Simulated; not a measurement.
# I2PbTe2S2, a composed functional: a self-consistent calculation at fixed positions

Program: an electronic-structure code (development build), plane waves with its own PAW datasets. The cell is a known structure type with other elements put in, at an estimated volume. It was generated, and needn't be a real material.

## Input

Lengths are in Å, energies in eV and positions fractional. Keys for the starting density, mixing and convergence are left out.

```yaml
crystal:
  lattice:
    - [2.221795, 3.848257, 0.0]
    - [-2.221795, 3.848257, 0.0]
    - [0.0, -2.565505, 14.018275]
  atoms:
    - { symbol: I, position: [0.58139, 0.58139, 0.74417] }
    - { symbol: I, position: [0.41861, 0.41861, 0.25583] }
    - { symbol: Pb, position: [0.0, 0.0, 0.0] }
    - { symbol: Te, position: [0.87066, 0.87066, 0.61198] }
    - { symbol: Te, position: [0.12934, 0.12934, 0.38802] }
    - { symbol: S, position: [0.29134, 0.29134, 0.87402] }
    - { symbol: S, position: [0.70866, 0.70866, 0.12598] }
kpoints:
  mp_grid: { grid: [3, 3, 1], shift: [0, 0, 0] }
magnetization:
  spin_polarized: false
scf:
  occupations: { method: fermi_dirac }
hamiltonian:
  pseudopotentials: { kind: paw }
  xc: { preset: r2scan0, exx: 0.158 }
basis:
  ecutwfc: 500
```

## Result

The hybrid ran on the mesh above. Its free energy and density were then corrected to a 5×5×2 mesh, by adding the change that an r2SCAN run showed between the two meshes.

- Free energy: -42772.1614 eV per cell, -6110.3088 eV per atom (its zero depends on the PAW datasets)
- Valence electrons: 92
- k-points at the start of the run: 4
- Spin: not polarised

Electrons near each atom are the smooth valence density's integral over a sphere (radii in Å: I 1.40, Pb 1.40, Te 1.40, S 1.32). The spheres may overlap, only waves up to 11 Å⁻¹ are summed, and the values aren't ionic charges.

| Atom | Electrons |
|---|---|
| I 1 | 14.86 |
| I 2 | 14.86 |
| Pb 3 | 11.73 |
| Te 4 | 13.81 |
| Te 5 | 13.81 |
| S 6 | 5.06 |
| S 7 | 5.06 |

Long-wave Fourier components of the smooth valence density, as its integral over the cell times exp(-iG·r), in electrons:

| h k l | d, Å | Re | Im |
|---|---|---|---|
| 0 0 1 | 14.018 | -3.24 | 0.00 |
| 0 0 2 | 7.009 | -13.5 | 0.00 |
| 0 0 3 | 4.673 | 19.7 | 0.00 |
| 0 1 0 | 3.832 | 1.71 | 0.00 |
| 1 0 0 | 3.832 | 1.71 | 0.00 |
| 1 1 -1 | 3.832 | 1.74 | 0.00 |
| 0 1 -1 | 3.785 | 14.0 | 0.00 |
| 1 0 -1 | 3.785 | 14.0 | 0.00 |
| 1 1 0 | 3.785 | 13.9 | 0.00 |
| 0 1 1 | 3.614 | -19.6 | 0.00 |
| 1 0 1 | 3.614 | -19.6 | 0.00 |
| 1 1 -2 | 3.614 | -19.7 | 0.00 |
| 0 0 4 | 3.505 | 4.46 | 0.00 |
| 0 1 -2 | 3.499 | 8.32 | 0.00 |

This state isn't known to be the ground state.
